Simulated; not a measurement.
# Ni3Hf, a composed functional: a self-consistent calculation at fixed positions

Program: an electronic-structure code (development build), plane waves with its own PAW datasets. The cell is a known structure type with other elements put in, at an estimated volume. It was generated, and needn't be a real material.

## Input

Lengths are in Å, energies in eV and positions fractional. Keys for the starting density, mixing and convergence are left out.

```yaml
crystal:
  lattice:
    - [3.771994, 0.0, 0.0]
    - [0.0, 3.771994, 0.0]
    - [0.0, 0.0, 3.771994]
  atoms:
    - { symbol: Ni, position: [0.0, 0.5, 0.5] }
    - { symbol: Ni, position: [0.5, 0.0, 0.5] }
    - { symbol: Ni, position: [0.5, 0.5, 0.0] }
    - { symbol: Hf, position: [0.0, 0.0, 0.0] }
kpoints:
  mp_grid: { grid: [5, 5, 5], shift: [0.5, 0.5, 0.5] }
magnetization:
  spin_polarized: false
scf:
  occupations: { method: fermi_dirac }
  lower_state_search: "off"
hamiltonian:
  pseudopotentials: { kind: paw }
  xc: { exchange: r2scan, correlation: pbesol }
basis:
  ecutwfc: 500
```

## Result

- Free energy: -33295.8856 eV per cell, -8323.9714 eV per atom (its zero depends on the PAW datasets)
- Energy extrapolated to zero smearing: -33295.8661 eV per cell
- Valence electrons: 80
- k-points at the start of the run: 10
- Spin: not polarised

Electrons near each atom are the smooth valence density's integral over a sphere (radii in Å: Ni 1.38, Hf 1.40). The spheres may overlap, only waves up to 11 Å⁻¹ are summed, and the values aren't ionic charges.

| Atom | Electrons |
|---|---|
| Ni 1 | 17.85 |
| Ni 2 | 17.85 |
| Ni 3 | 17.85 |
| Hf 4 | 24.18 |

Long-wave Fourier components of the smooth valence density, as the integral over the cell of the density times exp(-iG·r), in electrons:

| h k l | d, Å | Re | Im |
|---|---|---|---|
| 0 0 1 | 3.772 | 4.77 | 0.00 |
| 0 1 0 | 3.772 | 4.77 | 0.00 |
| 1 0 0 | 3.772 | 4.77 | 0.00 |
| 0 1 1 | 2.667 | 3.14 | 0.00 |
| 0 1 -1 | 2.667 | 3.14 | 0.00 |
| 1 0 1 | 2.667 | 3.14 | 0.00 |
| 1 0 -1 | 2.667 | 3.14 | 0.00 |
| 1 1 0 | 2.667 | 3.14 | 0.00 |
| 1 -1 0 | 2.667 | 3.14 | 0.00 |
| 1 1 1 | 2.178 | 46.9 | 0.00 |
| 1 1 -1 | 2.178 | 46.9 | 0.00 |
| 1 -1 1 | 2.178 | 46.9 | 0.00 |
| 1 -1 -1 | 2.178 | 46.9 | 0.00 |
| 0 0 2 | 1.886 | 41.2 | 0.00 |

This state isn't known to be the ground state. Spin polarisation was switched off, and a magnetic state may lie much lower.
